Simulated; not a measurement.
# Mg9Sn9Cu4Au5, a composed functional: a self-consistent calculation at fixed positions

Program: an electronic-structure code (development build), plane waves with its own PAW datasets. The cell is a stack of two films. It was generated, and needn't be a real material.

## Input

Lengths are in Å, energies in eV and positions fractional. Keys for the starting density, mixing and convergence are left out.

```yaml
crystal:
  lattice:
    - [4.373316, -0.022955, -0.099882]
    - [2.166779, 3.908874, -0.01476]
    - [-0.760276, 0.309212, 34.237357]
  atoms:
    - { symbol: Mg, position: [0.149783, 0.349833, 0.075171] }
    - { symbol: Mg, position: [0.535513, 0.63737, 0.179242] }
    - { symbol: Mg, position: [0.82819, 0.991834, 0.282386] }
    - { symbol: Mg, position: [0.167001, 0.337216, 0.386004] }
    - { symbol: Sn, position: [0.84449, 0.027489, 0.052115] }
    - { symbol: Sn, position: [0.209413, 0.325109, 0.154381] }
    - { symbol: Sn, position: [0.510455, 0.666693, 0.254672] }
    - { symbol: Sn, position: [0.838192, 0.999873, 0.358376] }
    - { symbol: Cu, position: [0.517556, 0.665319, 0.025005] }
    - { symbol: Cu, position: [0.849251, 0.011931, 0.127015] }
    - { symbol: Cu, position: [0.157213, 0.31693, 0.230436] }
    - { symbol: Cu, position: [0.482096, 0.688087, 0.335093] }
    - { symbol: Sn, position: [0.768476, 0.579004, 0.451713] }
    - { symbol: Sn, position: [0.06308, 0.968807, 0.561729] }
    - { symbol: Sn, position: [0.430268, 0.299944, 0.677633] }
    - { symbol: Sn, position: [0.768748, 0.633771, 0.787374] }
    - { symbol: Sn, position: [0.07971, 0.981988, 0.90128] }
    - { symbol: Au, position: [0.066077, 0.957035, 0.477341] }
    - { symbol: Au, position: [0.403379, 0.318477, 0.592137] }
    - { symbol: Au, position: [0.740848, 0.657766, 0.707776] }
    - { symbol: Au, position: [0.070777, 0.976207, 0.819122] }
    - { symbol: Au, position: [0.397905, 0.272989, 0.927767] }
    - { symbol: Mg, position: [0.406551, 0.313887, 0.507337] }
    - { symbol: Mg, position: [0.739099, 0.641815, 0.620534] }
    - { symbol: Mg, position: [0.079454, 0.959011, 0.731073] }
    - { symbol: Mg, position: [0.400255, 0.325357, 0.846026] }
    - { symbol: Mg, position: [0.754874, 0.653268, 0.955097] }
kpoints:
  mp_grid: { grid: [5, 5, 1], shift: [0.5, 0.5, 0.5] }
magnetization:
  spin_polarized: false
scf:
  occupations: { method: fermi_dirac }
  lower_state_search: "off"
hamiltonian:
  pseudopotentials: { kind: paw }
  xc: { exchange: r2scan, correlation: pbe }
basis:
  ecutwfc: 500
```

## Result

- Free energy: -164013.9678 eV per cell, -6074.5914 eV per atom (its zero depends on the PAW datasets)
- Energy extrapolated to zero smearing: -164013.8103 eV per cell
- Valence electrons: 387
- k-points at the start of the run: 13
- Spin: not polarised

Electrons near each atom are the smooth valence density's integral over a sphere (radii in Å: Mg 1.40, Sn 1.40, Cu 1.40, Au 1.40). The spheres may overlap, only waves up to 11 Å⁻¹ are summed, and the values aren't ionic charges.

| Atom | Electrons |
|---|---|
| Mg 1 | 9.12 |
| Mg 2 | 9.13 |
| Mg 3 | 9.09 |
| Mg 4 | 8.99 |
| Sn 5 | 12.45 |
| Sn 6 | 12.53 |
| Sn 7 | 12.50 |
| Sn 8 | 12.48 |
| Cu 9 | 18.36 |
| Cu 10 | 18.49 |
| Cu 11 | 18.49 |
| Cu 12 | 18.45 |
| Sn 13 | 12.33 |
| Sn 14 | 12.26 |
| Sn 15 | 12.29 |
| Sn 16 | 12.30 |
| Sn 17 | 12.40 |
| Au 18 | 18.04 |
| Au 19 | 18.02 |
| Au 20 | 18.10 |
| Au 21 | 18.05 |
| Au 22 | 18.09 |
| Mg 23 | 8.94 |
| Mg 24 | 8.91 |
| Mg 25 | 9.01 |
| Mg 26 | 8.95 |
| Mg 27 | 8.95 |

Long-wave Fourier components of the smooth valence density, as its integral over the cell times exp(-iG·r), in electrons:

| h k l | d, Å | Re | Im |
|---|---|---|---|
| 0 0 1 | 34.207 | 4.69 | -7.38 |
| 0 0 2 | 17.104 | -9.41 | -5.96 |
| 0 0 3 | 11.402 | -5.02 | 2.73 |
| 0 0 4 | 8.552 | -1.21 | -6.44 |
| 0 0 5 | 6.841 | -14.0 | 1.11 |
| 0 0 6 | 5.701 | 0.24 | -4.33 |
| 0 0 7 | 4.887 | -14.0 | -14.9 |
| 0 0 8 | 4.276 | -16.6 | 30.4 |
| 0 1 0 | 3.920 | 4.21 | 1.12 |
| 0 1 1 | 3.902 | 3.90 | -1.22 |
| 0 1 -1 | 3.886 | 6.78 | -6.99 |
| 0 1 2 | 3.836 | -8.23 | 1.05 |
| 1 0 0 | 3.833 | 1.00 | -1.51 |
| 1 0 -1 | 3.829 | -0.84 | 1.80 |

This state isn't known to be the ground state.
